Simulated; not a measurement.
# Na2Sb6P6, a composed functional: a self-consistent calculation at fixed positions

Program: an electronic-structure code (development build), plane waves with its own PAW datasets. The cell is a known structure type with other elements put in, at an estimated volume. It was generated, and needn't be a real material.

## Input

Lengths are in Å, energies in eV and positions fractional. Keys for the starting density, mixing and convergence are left out.

```yaml
crystal:
  lattice:
    - [3.866463, 0.0, 0.0]
    - [0.0, 8.960355, 0.0]
    - [0.0, 0.0, 11.012321]
  atoms:
    - { symbol: Na, position: [0.0, 0.37, 0.0012] }
    - { symbol: Na, position: [0.0, 0.63, 0.5012] }
    - { symbol: Sb, position: [0.5, 0.18517, 0.41319] }
    - { symbol: Sb, position: [0.5, 0.81483, 0.91319] }
    - { symbol: Sb, position: [0.0, 0.70575, 0.22415] }
    - { symbol: Sb, position: [0.0, 0.29425, 0.72415] }
    - { symbol: Sb, position: [0.0, 0.00306, 0.14629] }
    - { symbol: Sb, position: [0.0, 0.99694, 0.64629] }
    - { symbol: P, position: [0.0, 0.2346, 0.277] }
    - { symbol: P, position: [0.0, 0.7654, 0.777] }
    - { symbol: P, position: [0.5, 0.0677, 0.0064] }
    - { symbol: P, position: [0.5, 0.9323, 0.5064] }
    - { symbol: P, position: [0.5, 0.6288, 0.0782] }
    - { symbol: P, position: [0.5, 0.3712, 0.5782] }
kpoints:
  mp_grid: { grid: [5, 2, 2], shift: [0.5, 0.5, 0.0] }
magnetization:
  spin_polarized: false
scf:
  occupations: { method: fermi_dirac, width: 0.1122 }
  lower_state_search: "off"
hamiltonian:
  pseudopotentials: { kind: paw }
  xc: { exchange: slater, correlation: lda }
basis:
  ecutwfc: 420
```

## Result

- Free energy: -45299.5277 eV per cell, -3235.6806 eV per atom (its zero depends on the PAW datasets)
- Energy extrapolated to zero smearing: -45299.3384 eV per cell
- Valence electrons: 138
- k-points at the start of the run: 6
- Spin: not polarised

Electrons near each atom are the smooth valence density's integral over a sphere (radii in Å: Na 1.40, Sb 1.40, P 1.39). The spheres may overlap, only waves up to 11 Å⁻¹ are summed, and the values aren't ionic charges.

| Atom | Electrons |
|---|---|
| Na 1 | 8.21 |
| Na 2 | 8.21 |
| Sb 3 | 13.32 |
| Sb 4 | 13.32 |
| Sb 5 | 13.11 |
| Sb 6 | 13.11 |
| Sb 7 | 13.26 |
| Sb 8 | 13.26 |
| P 9 | 4.51 |
| P 10 | 4.51 |
| P 11 | 4.48 |
| P 12 | 4.48 |
| P 13 | 4.45 |
| P 14 | 4.45 |

Long-wave Fourier components of the smooth valence density, as its integral over the cell times exp(-iG·r), in electrons:

| h k l | d, Å | Re | Im |
|---|---|---|---|
| 0 1 0 | 8.960 | 22.3 | 0.00 |
| 0 1 1 | 6.950 | 6.70 | 15.8 |
| 0 1 -1 | 6.950 | -6.70 | 15.8 |
| 0 0 2 | 5.506 | 1.52 | -14.4 |
| 0 1 2 | 4.691 | -3.41 | -8.58 |
| 0 1 -2 | 4.691 | -3.41 | 8.58 |
| 0 2 0 | 4.480 | -15.5 | 0.00 |
| 0 2 1 | 4.150 | -24.2 | 16.6 |
| 0 2 -1 | 4.150 | 24.2 | 16.6 |
| 1 0 0 | 3.866 | 30.3 | 0.00 |
| 1 1 0 | 3.550 | -3.64 | 0.00 |
| 1 -1 0 | 3.550 | -3.64 | 0.00 |
| 0 2 2 | 3.475 | 10.8 | -27.3 |
| 0 2 -2 | 3.475 | 10.8 | 27.3 |

This state isn't known to be the ground state.
